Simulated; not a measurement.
# In4S8Zn2, r2SCAN: a self-consistent calculation at fixed positions

Program: an electronic-structure code (development build), plane waves with its own PAW datasets. The cell is strained, with displaced atoms. It was generated, and needn't be a real material.

## Input

Lengths are in Å, energies in eV and positions fractional. Keys for the starting density, mixing and convergence are left out.

```yaml
crystal:
  lattice:
    - [3.943019, 0.071998, 0.06316]
    - [-1.909157, 3.205977, 0.025206]
    - [0.40488, 0.420333, 25.12675]
  atoms:
    - { symbol: In, position: [0.981901, 0.014726, 0.251194] }
    - { symbol: In, position: [0.973576, 0.988743, 0.745321] }
    - { symbol: S, position: [0.311076, 0.705692, 0.19997] }
    - { symbol: S, position: [0.674307, 0.327789, 0.80148] }
    - { symbol: Zn, position: [0.296563, 0.643353, 0.596476] }
    - { symbol: Zn, position: [0.673715, 0.353833, 0.407182] }
    - { symbol: S, position: [0.348569, 0.669036, 0.935362] }
    - { symbol: S, position: [0.670567, 0.353582, 0.063048] }
    - { symbol: In, position: [0.307283, 0.649957, 0.09303] }
    - { symbol: In, position: [0.69688, 0.3582, 0.909646] }
    - { symbol: S, position: [0.316601, 0.652461, 0.690686] }
    - { symbol: S, position: [0.667917, 0.306085, 0.306601] }
    - { symbol: S, position: [0.340821, 0.67046, 0.436865] }
    - { symbol: S, position: [0.656723, 0.36742, 0.559612] }
kpoints:
  mp_grid: { grid: [5, 6, 1], shift: [0.5, 0.5, 0.0] }
magnetization:
  spin_polarized: false
scf:
  occupations: { method: fermi_dirac }
  lower_state_search: "off"
hamiltonian:
  pseudopotentials: { kind: paw }
  xc: r2scan
basis:
  ecutwfc: 500
```

## Result

- Free energy: -36352.6598 eV per cell, -2596.6186 eV per atom (its zero depends on the PAW datasets)
- Energy extrapolated to zero smearing: -36352.5859 eV per cell
- Valence electrons: 124
- k-points at the start of the run: 15
- Spin: not polarised

Electrons near each atom are the smooth valence density's integral over a sphere (radii in Å: In 1.40, S 1.32, Zn 1.40). The spheres may overlap, only waves up to 11 Å⁻¹ are summed, and the values aren't ionic charges.

| Atom | Electrons |
|---|---|
| In 1 | 11.49 |
| In 2 | 11.43 |
| S 3 | 5.41 |
| S 4 | 5.37 |
| Zn 5 | 11.27 |
| Zn 6 | 11.31 |
| S 7 | 5.65 |
| S 8 | 5.59 |
| In 9 | 11.68 |
| In 10 | 11.74 |
| S 11 | 5.39 |
| S 12 | 5.37 |
| S 13 | 5.30 |
| S 14 | 5.24 |

Long-wave Fourier components of the smooth valence density, as the integral over the cell of the density times exp(-iG·r), in electrons:

| h k l | d, Å | Re | Im |
|---|---|---|---|
| 0 0 1 | 25.106 | 0.67 | -0.08 |
| 0 0 2 | 12.553 | -7.66 | -0.70 |
| 0 0 3 | 8.369 | 2.58 | 0.25 |
| 0 0 4 | 6.277 | -4.27 | 2.11 |
| 0 0 5 | 5.021 | -1.71 | -0.94 |
| 0 0 6 | 4.184 | -58.1 | 0.56 |
| 0 0 7 | 3.587 | -0.86 | 0.69 |
| 1 0 0 | 3.422 | -8.51 | 1.66 |
| 1 0 1 | 3.411 | 0.99 | 1.59 |
| 1 0 -1 | 3.371 | 0.47 | 0.01 |
| 1 0 2 | 3.340 | -50.2 | -3.59 |
| 1 -1 0 | 3.312 | -14.2 | 0.94 |
| 1 -1 1 | 3.288 | -1.55 | 1.20 |
| 1 -1 -1 | 3.280 | -0.09 | -0.39 |

This state isn't known to be the ground state.
